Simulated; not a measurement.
# Se8Re4, r2SCAN: a self-consistent calculation at fixed positions

Program: an electronic-structure code (development build), plane waves with its own PAW datasets. The cell is strained, with displaced atoms. It was generated, and needn't be a real material.

## Input

Lengths are in Å, energies in eV and positions fractional. Keys for the starting density, mixing and convergence are left out.

```yaml
crystal:
  lattice:
    - [6.464767, -0.006471, 0.024501]
    - [-3.08072, 5.698792, -0.069419]
    - [-0.180357, -2.128992, 6.414495]
  atoms:
    - { symbol: Se, position: [0.34893, 0.471557, 0.224318] }
    - { symbol: Se, position: [0.628367, 0.501413, 0.742503] }
    - { symbol: Re, position: [0.285039, 0.310314, 0.512972] }
    - { symbol: Re, position: [0.714949, 0.696209, 0.505608] }
    - { symbol: Se, position: [0.360735, 0.978184, 0.191744] }
    - { symbol: Se, position: [0.631406, 0.993534, 0.763575] }
    - { symbol: Se, position: [0.115747, 0.976031, 0.70994] }
    - { symbol: Se, position: [0.874515, 0.01903, 0.280366] }
    - { symbol: Se, position: [0.104425, 0.473295, 0.694582] }
    - { symbol: Se, position: [0.869099, 0.519546, 0.285989] }
    - { symbol: Re, position: [0.341284, 0.763887, 0.500671] }
    - { symbol: Re, position: [0.70745, 0.243295, 0.495213] }
kpoints:
  mp_grid: { grid: [3, 4, 3], shift: [0.5, 0.0, 0.5] }
magnetization:
  spin_polarized: false
scf:
  occupations: { method: fermi_dirac }
  lower_state_search: "off"
hamiltonian:
  pseudopotentials: { kind: paw }
  xc: r2scan
total_charge: -2
basis:
  ecutwfc: 500
```

## Result

- Free energy: -87318.9115 eV per cell, -7276.5760 eV per atom (its zero depends on the PAW datasets)
- Energy extrapolated to zero smearing: -87318.8188 eV per cell
- Valence electrons: 190
- k-points at the start of the run: 19
- Spin: not polarised

Electrons near each atom are the smooth valence density's integral over a sphere (radii in Å: Se 1.40, Re 1.40). The spheres may overlap, only waves up to 11 Å⁻¹ are summed, and the values aren't ionic charges.

| Atom | Electrons |
|---|---|
| Se 1 | 15.57 |
| Se 2 | 16.04 |
| Re 3 | 14.51 |
| Re 4 | 14.58 |
| Se 5 | 15.15 |
| Se 6 | 15.67 |
| Se 7 | 15.35 |
| Se 8 | 15.38 |
| Se 9 | 15.90 |
| Se 10 | 15.66 |
| Re 11 | 14.33 |
| Re 12 | 14.32 |

Long-wave Fourier components of the smooth valence density, as its integral over the cell times exp(-iG·r), in electrons:

| h k l | d, Å | Re | Im |
|---|---|---|---|
| 0 0 1 | 6.393 | -58.3 | 1.48 |
| 1 0 0 | 5.589 | -10.8 | 2.15 |
| 1 -1 0 | 5.495 | 1.72 | 3.65 |
| 0 1 0 | 5.388 | -6.82 | 0.08 |
| 0 1 -1 | 4.996 | 14.1 | 0.14 |
| 1 0 -1 | 4.647 | 3.35 | -4.21 |
| 1 -1 1 | 4.522 | -2.86 | -2.63 |
| 1 -1 -1 | 3.885 | -3.58 | -4.97 |
| 1 0 1 | 3.874 | -4.14 | -6.32 |
| 0 1 1 | 3.586 | 10.2 | 0.68 |
| 0 1 -2 | 3.251 | -4.12 | -0.44 |
| 1 1 -1 | 3.240 | -3.82 | 2.73 |
| 2 -1 0 | 3.231 | 10.2 | -3.30 |
| 0 0 2 | 3.197 | -45.6 | -15.6 |

This state isn't known to be the ground state.
